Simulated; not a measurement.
# TeSc, a composed functional: a self-consistent calculation at fixed positions

Program: an electronic-structure code (development build), plane waves with its own PAW datasets. The cell is a known structure type with other elements put in, at an estimated volume. It was generated, and needn't be a real material.

## Input

Lengths are in Å, energies in eV and positions fractional. Keys for the starting density, mixing and convergence are left out.

```yaml
crystal:
  lattice:
    - [0.0, 2.886974, 2.886974]
    - [2.886974, 0.0, 2.886974]
    - [2.886974, 2.886974, 0.0]
  atoms:
    - { symbol: Te, position: [0.5, 0.5, 0.5] }
    - { symbol: Sc, position: [0.0, 0.0, 0.0] }
kpoints:
  mp_grid: { grid: [3, 3, 3], shift: [0, 0, 0] }
magnetization:
  spin_polarized: false
scf:
  occupations: { method: fermi_dirac }
hamiltonian:
  pseudopotentials: { kind: paw }
  xc:
    exchange: pbe
    correlation: pbe
    exx: { coeff: 0.362, omega: 0.235 }
basis:
  ecutwfc: 420
```

## Result

The hybrid ran on the mesh above. Its free energy and density were then corrected to a 5×5×5 mesh, by adding the change that a PBE run showed between the two meshes.

- Free energy: -9124.9072 eV per cell, -4562.4536 eV per atom (its zero depends on the PAW datasets)
- Valence electrons: 27
- k-points at the start of the run: 4
- Spin: not polarised

Electrons near each atom are the smooth valence density's integral over a sphere (radii in Å: Te 1.40, Sc 1.40). The spheres may overlap, only waves up to 11 Å⁻¹ are summed, and the values aren't ionic charges.

| Atom | Electrons |
|---|---|
| Te 1 | 14.37 |
| Sc 2 | 9.48 |

Long-wave Fourier components of the smooth valence density, as the integral over the cell of the density times exp(-iG·r), in electrons:

| h k l | d, Å | Re | Im |
|---|---|---|---|
| 0 1 0 | 3.334 | -3.49 | 0.00 |
| 1 0 0 | 3.334 | -3.49 | 0.00 |
| 1 1 1 | 3.334 | -3.49 | 0.00 |
| 0 0 1 | 3.334 | -3.49 | 0.00 |
| 0 1 1 | 2.887 | 15.1 | 0.00 |
| 1 0 1 | 2.887 | 15.1 | 0.00 |
| 1 1 0 | 2.887 | 15.1 | 0.00 |
| 1 2 1 | 2.041 | 10.3 | 0.00 |
| 2 1 1 | 2.041 | 10.3 | 0.00 |
| 0 1 -1 | 2.041 | 10.3 | 0.00 |
| 1 0 -1 | 2.041 | 10.3 | 0.00 |
| 1 1 2 | 2.041 | 10.3 | 0.00 |
| 1 -1 0 | 2.041 | 10.3 | 0.00 |
| 0 1 2 | 1.741 | -1.56 | 0.00 |

This state isn't known to be the ground state.
